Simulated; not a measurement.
# CdCrF6, a composed functional: a self-consistent calculation at fixed positions

Program: an electronic-structure code (development build), plane waves with its own PAW datasets. The cell is strained, with displaced atoms. It was generated, and needn't be a real material.

## Input

Lengths are in Å, energies in eV and positions fractional. Keys for the starting density, mixing and convergence are left out.

```yaml
crystal:
  lattice:
    - [2.682091, 4.592277, -0.001135]
    - [-2.623395, 4.558389, 0.039554]
    - [-0.056706, -3.029976, 4.755785]
  atoms:
    - { symbol: Cd, position: [0.477935, 0.46398, 0.482254] }
    - { symbol: Cr, position: [0.973679, 0.017163, 0.000594] }
    - { symbol: F, position: [0.195056, 0.688127, 0.77362] }
    - { symbol: F, position: [0.920515, 0.195096, 0.752148] }
    - { symbol: F, position: [0.584785, 0.91631, 0.756329] }
    - { symbol: F, position: [0.768717, 0.385218, 0.198983] }
    - { symbol: F, position: [0.076682, 0.834071, 0.250259] }
    - { symbol: F, position: [0.403045, 0.099358, 0.253149] }
kpoints:
  mp_grid: { grid: [4, 4, 4], shift: [0.5, 0.0, 0.0] }
magnetization:
  spin_polarized: false
scf:
  occupations: { method: gaussian, width: 0.028 }
  lower_state_search: "off"
hamiltonian:
  pseudopotentials: { kind: paw }
  xc: { exchange: { rpbe: 0.53, b88: 0.47 }, correlation: pbe }
basis:
  ecutwfc: 420
```

## Result

- Free energy: -16511.6364 eV per cell, -2063.9546 eV per atom (its zero depends on the PAW datasets)
- Energy extrapolated to zero smearing: -16511.6285 eV per cell
- Valence electrons: 76
- k-points at the start of the run: 32
- Spin: not polarised

Electrons near each atom are the smooth valence density's integral over a sphere (radii in Å: Cd 1.40, Cr 1.40, F 0.96). The spheres may overlap, only waves up to 11 Å⁻¹ are summed, and the values aren't ionic charges.

| Atom | Electrons |
|---|---|
| Cd 1 | 18.77 |
| Cr 2 | 14.48 |
| F 3 | 6.70 |
| F 4 | 6.70 |
| F 5 | 6.63 |
| F 6 | 6.69 |
| F 7 | 6.70 |
| F 8 | 6.75 |

Long-wave Fourier components of the smooth valence density, as its integral over the cell times exp(-iG·r), in electrons:

| h k l | d, Å | Re | Im |
|---|---|---|---|
| 0 0 1 | 4.768 | -1.96 | -1.58 |
| 1 0 0 | 4.380 | -1.82 | -0.39 |
| 0 1 0 | 4.370 | 4.03 | -4.13 |
| 1 1 -1 | 4.347 | -1.38 | -5.06 |
| 1 0 -1 | 3.894 | 27.0 | 2.37 |
| 1 1 0 | 3.869 | 30.0 | 4.47 |
| 0 1 -1 | 3.817 | 28.8 | -1.00 |
| 0 1 1 | 2.839 | 15.1 | 4.21 |
| 1 0 1 | 2.814 | 20.7 | 6.68 |
| 1 1 -2 | 2.806 | 21.0 | 4.22 |
| 2 1 -1 | 2.659 | 10.3 | 6.64 |
| 1 -1 0 | 2.652 | 6.84 | -2.40 |
| 1 2 -1 | 2.630 | 2.67 | 7.65 |
| 1 0 -2 | 2.442 | -10.2 | 3.34 |

This state isn't known to be the ground state.
